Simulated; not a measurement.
# F4, r2SCAN: a self-consistent calculation at fixed positions

Program: an electronic-structure code (development build), plane waves with its own PAW datasets. The cell is strained, with displaced atoms. It was generated, and needn't be a real material.

## Input

Lengths are in Å, energies in eV and positions fractional. Keys for the starting density, mixing and convergence are left out.

```yaml
crystal:
  lattice:
    - [2.718357, 1.654434, 0.006142]
    - [2.737827, -1.687083, 0.062716]
    - [1.434633, 0.11369, -7.268816]
  atoms:
    - { symbol: F, position: [0.052947, 0.040033, 0.899074] }
    - { symbol: F, position: [0.93649, 0.966198, 0.111905] }
    - { symbol: F, position: [0.511656, 0.521247, 0.389169] }
    - { symbol: F, position: [0.488326, 0.513603, 0.608444] }
kpoints:
  mp_grid: { grid: [6, 6, 3], shift: [0.0, 0.0, 0.0] }
magnetization:
  spin_polarized: false
scf:
  occupations: { method: gaussian, width: 0.1266 }
  lower_state_search: "off"
hamiltonian:
  pseudopotentials: { kind: paw }
  xc: r2scan
basis:
  ecutwfc: 500
```

## Result

- Free energy: -3226.6558 eV per cell, -806.6639 eV per atom (its zero depends on the PAW datasets)
- Energy extrapolated to zero smearing: -3226.6558 eV per cell
- Valence electrons: 28
- k-points at the start of the run: 56
- Spin: not polarised

Electrons near each atom are the smooth valence density's integral over a sphere (radii in Å: F 0.96). The spheres may overlap, only waves up to 11 Å⁻¹ are summed, and the values aren't ionic charges.

| Atom | Electrons |
|---|---|
| F 1 | 6.43 |
| F 2 | 6.42 |
| F 3 | 6.39 |
| F 4 | 6.39 |

Long-wave Fourier components of the smooth valence density, as its integral over the cell times exp(-iG·r), in electrons:

| h k l | d, Å | Re | Im |
|---|---|---|---|
| 0 0 1 | 7.283 | 0.15 | -0.44 |
| 0 0 2 | 3.642 | 4.87 | -0.15 |
| 0 1 0 | 2.858 | -0.20 | 0.91 |
| 1 0 0 | 2.813 | -0.62 | 0.31 |
| 1 0 1 | 2.740 | 17.5 | 0.05 |
| 0 1 1 | 2.725 | 16.6 | -1.27 |
| 1 1 0 | 2.683 | 17.7 | -0.94 |
| 1 1 1 | 2.680 | 1.62 | 0.62 |
| 0 1 -1 | 2.601 | 13.1 | -0.76 |
| 1 0 -1 | 2.522 | 11.6 | 0.28 |
| 0 0 3 | 2.428 | 0.53 | 0.53 |
| 1 1 -1 | 2.381 | -3.57 | 0.87 |
| 1 1 2 | 2.376 | 9.15 | -0.61 |
| 1 0 2 | 2.372 | 2.68 | -0.21 |

This state isn't known to be the ground state.
